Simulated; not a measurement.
# Zr4Pd4, a composed functional: a self-consistent calculation at fixed positions

Program: an electronic-structure code (development build), plane waves with its own PAW datasets. The cell is a known structure type with other elements put in, at an estimated volume. It was generated, and needn't be a real material.

## Input

Lengths are in Å, energies in eV and positions fractional. Keys for the starting density, mixing and convergence are left out.

```yaml
crystal:
  lattice:
    - [1.778158, 3.07986, 0.0]
    - [-1.778158, 3.07986, 0.0]
    - [0.0, 0.0, 12.029214]
  atoms:
    - { symbol: Zr, position: [0.33333, 0.33334, 0.117] }
    - { symbol: Zr, position: [0.66666, 0.66667, 0.617] }
    - { symbol: Zr, position: [0.33333, 0.33334, 0.383] }
    - { symbol: Zr, position: [0.66667, 0.66667, 0.883] }
    - { symbol: Pd, position: [0.0, 0.0, 0.0] }
    - { symbol: Pd, position: [0.0, 0.0, 0.5] }
    - { symbol: Pd, position: [0.66667, 0.66666, 0.25] }
    - { symbol: Pd, position: [0.33334, 0.33333, 0.75] }
kpoints:
  mp_grid: { grid: [4, 4, 1], shift: [0, 0, 0] }
magnetization:
  spin_polarized: false
scf:
  occupations: { method: fermi_dirac, width: 0.1168 }
hamiltonian:
  pseudopotentials: { kind: paw }
  xc:
    exchange: pbe
    correlation: pbe
    exx: [{ coeff: 0.247, omega: 0.69 }, { coeff: 0.039 }]
basis:
  ecutwfc: 420
```

## Result

The hybrid ran on the mesh above. Its free energy and density were then corrected to a 6×6×2 mesh, by adding the change that a PBE run showed between the two meshes.

- Free energy: -44644.2363 eV per cell, -5580.5295 eV per atom (its zero depends on the PAW datasets)
- Valence electrons: 120
- k-points at the start of the run: 4
- Spin: not polarised

Electrons near each atom are the smooth valence density's integral over a sphere (radii in Å: Zr 1.40, Pd 1.40). The spheres may overlap, only waves up to 11 Å⁻¹ are summed, and the values aren't ionic charges.

| Atom | Electrons |
|---|---|
| Zr 1 | 10.48 |
| Zr 2 | 10.48 |
| Zr 3 | 10.48 |
| Zr 4 | 10.48 |
| Pd 5 | 18.10 |
| Pd 6 | 18.10 |
| Pd 7 | 17.79 |
| Pd 8 | 17.79 |

Long-wave Fourier components of the smooth valence density, as the integral over the cell of the density times exp(-iG·r), in electrons:

| h k l | d, Å | Re | Im |
|---|---|---|---|
| 0 0 2 | 6.015 | 3.90 | 0.00 |
| 0 1 0 | 3.080 | -0.23 | 0.00 |
| 1 0 0 | 3.080 | -0.23 | 0.00 |
| 1 1 0 | 3.080 | -0.23 | 0.00 |
| 0 0 4 | 3.007 | 23.5 | 0.00 |
| 0 1 1 | 2.984 | 6.48 | 0.00 |
| 0 1 -1 | 2.984 | -6.48 | 0.00 |
| 1 0 1 | 2.984 | 6.48 | 0.00 |
| 1 0 -1 | 2.984 | -6.48 | 0.00 |
| 1 1 1 | 2.984 | -6.48 | 0.00 |
| 1 1 -1 | 2.984 | 6.48 | 0.00 |
| 0 1 2 | 2.741 | 31.2 | 0.00 |
| 0 1 -2 | 2.741 | 31.2 | 0.00 |
| 1 0 2 | 2.741 | 31.2 | 0.00 |

This state isn't known to be the ground state.
